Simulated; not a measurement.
# F6CoSn, r2SCAN +U: a self-consistent calculation at fixed positions

Program: an electronic-structure code (development build), plane waves with its own PAW datasets. The cell is strained, with displaced atoms. It was generated, and needn't be a real material.

## Input

Lengths are in Å, energies in eV and positions fractional. Keys for the starting density, mixing and convergence are left out.

```yaml
crystal:
  lattice:
    - [5.40972, -0.022102, -0.027933]
    - [-2.724001, 4.676507, 0.037173]
    - [-0.012135, -3.086417, 4.737601]
  atoms:
    - { symbol: F, position: [0.424601, 0.254613, 0.243705] }
    - { symbol: F, position: [0.062737, 0.434979, 0.270101] }
    - { symbol: F, position: [0.801388, 0.804553, 0.226467] }
    - { symbol: F, position: [0.615441, 0.785375, 0.76641] }
    - { symbol: F, position: [0.995489, 0.596988, 0.758091] }
    - { symbol: F, position: [0.190861, 0.158156, 0.772174] }
    - { symbol: Co, position: [0.492585, 0.977822, 0.487857] }
    - { symbol: Sn, position: [0.034061, 0.026532, 0.013922] }
kpoints:
  mp_grid: { grid: [4, 5, 4], shift: [0.5, 0.5, 0.0] }
magnetization:
  spin_polarized: true
scf:
  occupations: { method: fermi_dirac, width: 0.0175 }
hamiltonian:
  pseudopotentials: { kind: paw }
  xc: r2scan
  hubbard:
    projectors: all-electron-ortho-atomic
    sites: [{ species: Co, l: d, u_eff: 2.07 }]
basis:
  ecutwfc: 500
```

## Result

- Free energy: -16028.0299 eV per cell, -2003.5037 eV per atom (its zero depends on the PAW datasets)
- Energy extrapolated to zero smearing: -16028.0299 eV per cell
- Valence electrons: 73
- k-points at the start of the run: 40
- Spin: collinear
- Total spin moment of the cell: about 3.0 μB

Electrons near each atom are the smooth valence density's integral over a sphere (radii in Å: F 0.96, Co 1.39, Sn 1.40). The spheres may overlap, only waves up to 11 Å⁻¹ are summed, and the values aren't ionic charges. The spin moments are the program's own, from other spheres that don't overlap.

| Atom | Electrons | Spin moment, μB |
|---|---|---|
| F 1 | 6.77 | 0.01 |
| F 2 | 6.76 | 0.02 |
| F 3 | 6.69 | 0.01 |
| F 4 | 6.71 | 0.01 |
| F 5 | 6.73 | 0.01 |
| F 6 | 6.80 | 0.01 |
| Co 7 | 15.17 | 2.78 |
| Sn 8 | 13.19 | 0.00 |

Eigenvalues of the Hubbard occupation matrices (spin up; spin down):

- Co 7 3d: 1.00 1.00 1.00 1.00 1.00; 0.01 0.04 0.05 1.00 1.00

Long-wave Fourier components of the smooth valence density, as the integral over the cell of the density times exp(-iG·r), in electrons:

| h k l | d, Å | Re | Im |
|---|---|---|---|
| 0 0 1 | 4.753 | -1.53 | -1.93 |
| 1 -1 0 | 4.479 | 5.44 | 0.45 |
| 1 0 0 | 4.427 | 2.06 | -3.62 |
| 0 1 -1 | 4.421 | 5.01 | -4.12 |
| 0 1 0 | 3.921 | 18.7 | 1.94 |
| 1 0 -1 | 3.910 | 20.3 | -2.62 |
| 1 -1 1 | 3.897 | 24.0 | -2.91 |
| 1 -1 -1 | 2.859 | 22.8 | -1.50 |
| 1 0 1 | 2.827 | 20.5 | 1.25 |
| 0 1 -2 | 2.819 | 21.7 | -0.22 |
| 1 -2 1 | 2.706 | 6.14 | 1.12 |
| 2 -1 0 | 2.705 | 6.07 | 0.14 |
| 1 1 -1 | 2.687 | 5.40 | -0.85 |
| 0 1 1 | 2.444 | -8.98 | -0.67 |

This state isn't known to be the ground state.
